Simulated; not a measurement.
# Rh3Cr3Sb3, PBE with spin-orbit coupling: a self-consistent calculation at fixed positions

Program: an electronic-structure code (development build), plane waves with its own PAW datasets. The cell is a known structure type with other elements put in, then strained and with its atoms displaced. It was generated, and needn't be a real material.

## Input

Lengths are in Å, energies in eV and positions fractional. Keys for the starting density, mixing and convergence are left out.

```yaml
crystal:
  lattice:
    - [6.756947, -0.11531, 0.12498]
    - [-3.478335, 5.896834, -0.250518]
    - [0.072788, -0.126447, 3.984061]
  atoms:
    - { symbol: Rh, position: [0.238297, 0.009098, 0.995635] }
    - { symbol: Rh, position: [0.733418, 0.738079, 0.980129] }
    - { symbol: Rh, position: [0.994964, 0.258155, 0.988565] }
    - { symbol: Cr, position: [0.574278, 0.018957, 0.475873] }
    - { symbol: Cr, position: [0.41152, 0.386433, 0.484486] }
    - { symbol: Cr, position: [0.985137, 0.581126, 0.473271] }
    - { symbol: Sb, position: [0.019361, 0.012106, 0.496592] }
    - { symbol: Sb, position: [0.318581, 0.663113, 0.98555] }
    - { symbol: Sb, position: [0.652918, 0.319497, 0.024738] }
kpoints:
  mp_grid: { grid: [3, 3, 5], shift: [0.5, 0.5, 0.0] }
magnetization:
  noncollinear: true
  spin_orbit: true
scf:
  occupations: { method: fermi_dirac }
hamiltonian:
  pseudopotentials: { kind: paw_fr }
  xc: pbe
basis:
  ecutwfc: 420
```

## Result

- Free energy: -48805.3578 eV per cell, -5422.8175 eV per atom (its zero depends on the PAW datasets)
- Energy extrapolated to zero smearing: -48805.0838 eV per cell
- Valence electrons: 138
- k-points at the start of the run: 23
- Spin: spinor wavefunctions, with every site's spin moment under 0.01 μB

Electrons near each atom are the smooth valence density's integral over a sphere (radii in Å: Rh 1.40, Cr 1.40, Sb 1.40). The spheres may overlap, only waves up to 11 Å⁻¹ are summed, and the values aren't ionic charges.

| Atom | Electrons |
|---|---|
| Rh 1 | 16.58 |
| Rh 2 | 16.29 |
| Rh 3 | 16.44 |
| Cr 4 | 13.06 |
| Cr 5 | 13.19 |
| Cr 6 | 13.07 |
| Sb 7 | 13.54 |
| Sb 8 | 13.35 |
| Sb 9 | 13.53 |

Long-wave Fourier components of the smooth valence density, as its integral over the cell times exp(-iG·r), in electrons:

| h k l | d, Å | Re | Im |
|---|---|---|---|
| 1 -1 0 | 5.926 | 5.26 | -5.33 |
| 0 1 0 | 5.828 | 5.82 | -6.06 |
| 1 0 0 | 5.761 | 5.20 | -2.03 |
| 0 0 1 | 3.976 | 16.8 | -2.61 |
| 1 -2 0 | 3.416 | 7.31 | -6.03 |
| 1 -1 1 | 3.402 | -3.36 | 7.76 |
| 0 1 -1 | 3.385 | 0.55 | 1.65 |
| 2 -1 0 | 3.375 | 4.25 | 4.08 |
| 1 1 0 | 3.321 | 2.34 | -5.39 |
| 1 0 -1 | 3.274 | -1.43 | -1.12 |
| 1 0 1 | 3.271 | 0.86 | 1.88 |
| 1 -1 -1 | 3.210 | 3.07 | 1.00 |
| 0 1 1 | 3.192 | -4.67 | 3.23 |
| 2 -2 0 | 2.963 | 10.2 | -5.44 |

A later search on this cell and these settings reached a state 285 meV per atom lower, so the state above isn't the ground state.
